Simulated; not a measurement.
# Lu2P2O8, PBE: a self-consistent calculation at fixed positions

Program: an electronic-structure code (development build), plane waves with its own PAW datasets. The cell is strained, with displaced atoms. It was generated, and needn't be a real material.

## Input

Lengths are in Å, energies in eV and positions fractional. Keys for the starting density, mixing and convergence are left out.

```yaml
crystal:
  lattice:
    - [-3.295424, 3.295029, 2.901904]
    - [3.313442, -3.287864, 2.914269]
    - [3.289788, 3.282228, -2.89374]
  atoms:
    - { symbol: Lu, position: [0.875251, 0.107359, 0.712398] }
    - { symbol: Lu, position: [0.111027, 0.858738, 0.252372] }
    - { symbol: P, position: [0.649563, 0.394078, 0.265704] }
    - { symbol: P, position: [0.393473, 0.63003, 0.769059] }
    - { symbol: O, position: [0.639157, 0.202744, 0.42037] }
    - { symbol: O, position: [0.225839, 0.292708, 0.547656] }
    - { symbol: O, position: [0.271686, 0.20558, 0.055461] }
    - { symbol: O, position: [0.235312, 0.664829, 0.938764] }
    - { symbol: O, position: [0.38391, 0.825069, 0.589835] }
    - { symbol: O, position: [0.792629, 0.362346, 0.065426] }
    - { symbol: O, position: [0.73314, 0.809842, 0.951681] }
    - { symbol: O, position: [0.793317, 0.716355, 0.430783] }
kpoints:
  mp_grid: { grid: [4, 4, 4], shift: [0.5, 0.0, 0.5] }
magnetization:
  spin_polarized: false
scf:
  occupations: { method: fermi_dirac }
  lower_state_search: "off"
hamiltonian:
  pseudopotentials: { kind: paw }
  xc: pbe
basis:
  ecutwfc: 420
```

## Result

- Free energy: -35528.7075 eV per cell, -2960.7256 eV per atom (its zero depends on the PAW datasets)
- Energy extrapolated to zero smearing: -35528.7075 eV per cell
- Valence electrons: 108
- k-points at the start of the run: 32
- Spin: not polarised

Electrons near each atom are the smooth valence density's integral over a sphere (radii in Å: Lu 1.40, P 1.39, O 0.95). The spheres may overlap, only waves up to 11 Å⁻¹ are summed, and the values aren't ionic charges.

| Atom | Electrons |
|---|---|
| Lu 1 | 23.34 |
| Lu 2 | 23.37 |
| P 3 | 9.98 |
| P 4 | 9.93 |
| O 5 | 6.01 |
| O 6 | 5.95 |
| O 7 | 5.84 |
| O 8 | 6.02 |
| O 9 | 5.91 |
| O 10 | 5.97 |
| O 11 | 6.03 |
| O 12 | 6.14 |

Long-wave Fourier components of the smooth valence density, as its integral over the cell times exp(-iG·r), in electrons:

| h k l | d, Å | Re | Im |
|---|---|---|---|
| 1 -1 0 | 4.664 | 1.78 | -0.25 |
| 0 0 1 | 4.656 | -4.19 | -1.33 |
| 0 1 0 | 4.378 | 23.4 | 3.40 |
| 1 0 0 | 4.362 | 21.7 | 1.93 |
| 0 1 -1 | 4.352 | -24.0 | 0.23 |
| 1 0 -1 | 4.351 | 16.0 | -0.60 |
| 1 -1 -1 | 3.302 | 44.9 | -4.47 |
| 1 -1 1 | 3.289 | -45.9 | -1.35 |
| 1 1 -1 | 2.908 | -3.91 | -1.61 |
| 1 -2 0 | 2.638 | -11.8 | 4.69 |
| 0 1 1 | 2.637 | 8.67 | 6.20 |
| 1 0 1 | 2.630 | -12.3 | -5.31 |
| 1 -2 1 | 2.628 | -8.22 | 1.79 |
| 2 -1 -1 | 2.628 | 16.4 | -2.56 |

This state isn't known to be the ground state.
